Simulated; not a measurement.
# Fe4, PBE: a self-consistent calculation at fixed positions

Program: an electronic-structure code (development build), plane waves with its own PAW datasets. The cell is a known structure type with other elements put in, at an estimated volume, with no exact symmetry. It was generated, and needn't be a real material.

## Input

Lengths are in Å, energies in eV and positions fractional. Keys for the starting density, mixing and convergence are left out.

```yaml
crystal:
  lattice:
    - [3.70614246, -0.20390481, -0.00491877]
    - [0.02806232, 3.75737279, 0.0411797]
    - [-0.00201269, 0.10362416, 3.65999084]
  atoms:
    - { symbol: Fe, position: [0.985821177, 0.985949415, 0.00928244], spin: 3.79, spin_axis: [0.04592, 0.82227, -0.56724] }
    - { symbol: Fe, position: [0.010163408, 0.481084091, 0.497111794], spin: 3.79, spin_axis: [0.1631, -0.83378, 0.52746] }
    - { symbol: Fe, position: [0.477919463, 0.000945486, 0.50360239], spin: 3.79, spin_axis: [-0.36472, 0.80742, -0.46374] }
    - { symbol: Fe, position: [0.50794102, 0.504512748, 0.015402357], spin: 3.79, spin_axis: [0.54978, -0.7444, 0.37896] }
kpoints:
  mp_grid: { grid: [5, 5, 5], shift: [0.5, 0.5, 0.5] }
magnetization:
  noncollinear: true
  spin_orbit: false
scf:
  occupations: { method: fermi_dirac }
hamiltonian:
  pseudopotentials: { kind: paw }
  xc: pbe
basis:
  ecutwfc: 420
```

## Result

The moments were held by a constraint that the input above leaves out: spin_locking {"lock_directions": true}.

- Free energy: -17920.9162 eV per cell, -4480.2291 eV per atom (its zero depends on the PAW datasets)
- Energy extrapolated to zero smearing: -17920.8076 eV per cell
- Valence electrons: 64
- k-points at the start of the run: 125
- Spin: spinor wavefunctions
- Total spin moment of the cell: about (0.8, 0.1, -0.3) μB

Electrons near each atom are the smooth valence density's integral over a sphere (radii in Å: Fe 1.40). The spheres may overlap, only waves up to 11 Å⁻¹ are summed, and the values aren't ionic charges. The spin moments are the program's own, under a smooth weight round each atom that overlaps its neighbours', so an atom can show some of a neighbour's spin and they needn't add up to the total.

| Atom | Electrons | Spin moment (x, y, z), μB |
|---|---|---|
| Fe 1 | 15.72 | 0.09, 1.65, -1.14 |
| Fe 2 | 15.72 | 0.34, -1.70, 1.08 |
| Fe 3 | 15.72 | -0.75, 1.66, -0.95 |
| Fe 4 | 15.72 | 1.11, -1.50, 0.76 |

Long-wave Fourier components of the smooth valence density, as its integral over the cell times exp(-iG·r), in electrons:

| h k l | d, Å | Re | Im |
|---|---|---|---|
| 0 1 0 | 3.751 | 0.04 | -0.10 |
| 1 0 0 | 3.708 | 0.06 | -0.81 |
| 0 0 1 | 3.659 | -0.07 | -1.91 |
| 1 -1 0 | 2.701 | 0.29 | 0.18 |
| 0 1 1 | 2.672 | -0.02 | 3.41 |
| 1 0 -1 | 2.606 | -0.20 | 3.58 |
| 1 0 1 | 2.602 | 0.05 | 3.54 |
| 1 1 0 | 2.576 | -0.09 | -0.93 |
| 0 1 -1 | 2.569 | -0.14 | 1.67 |
| 1 -1 -1 | 2.204 | 36.2 | 0.93 |
| 1 -1 1 | 2.143 | 35.3 | -1.94 |
| 1 1 1 | 2.132 | 35.1 | 1.13 |
| 1 1 -1 | 2.081 | 34.2 | 3.84 |
| 0 2 0 | 1.875 | 31.0 | 2.69 |
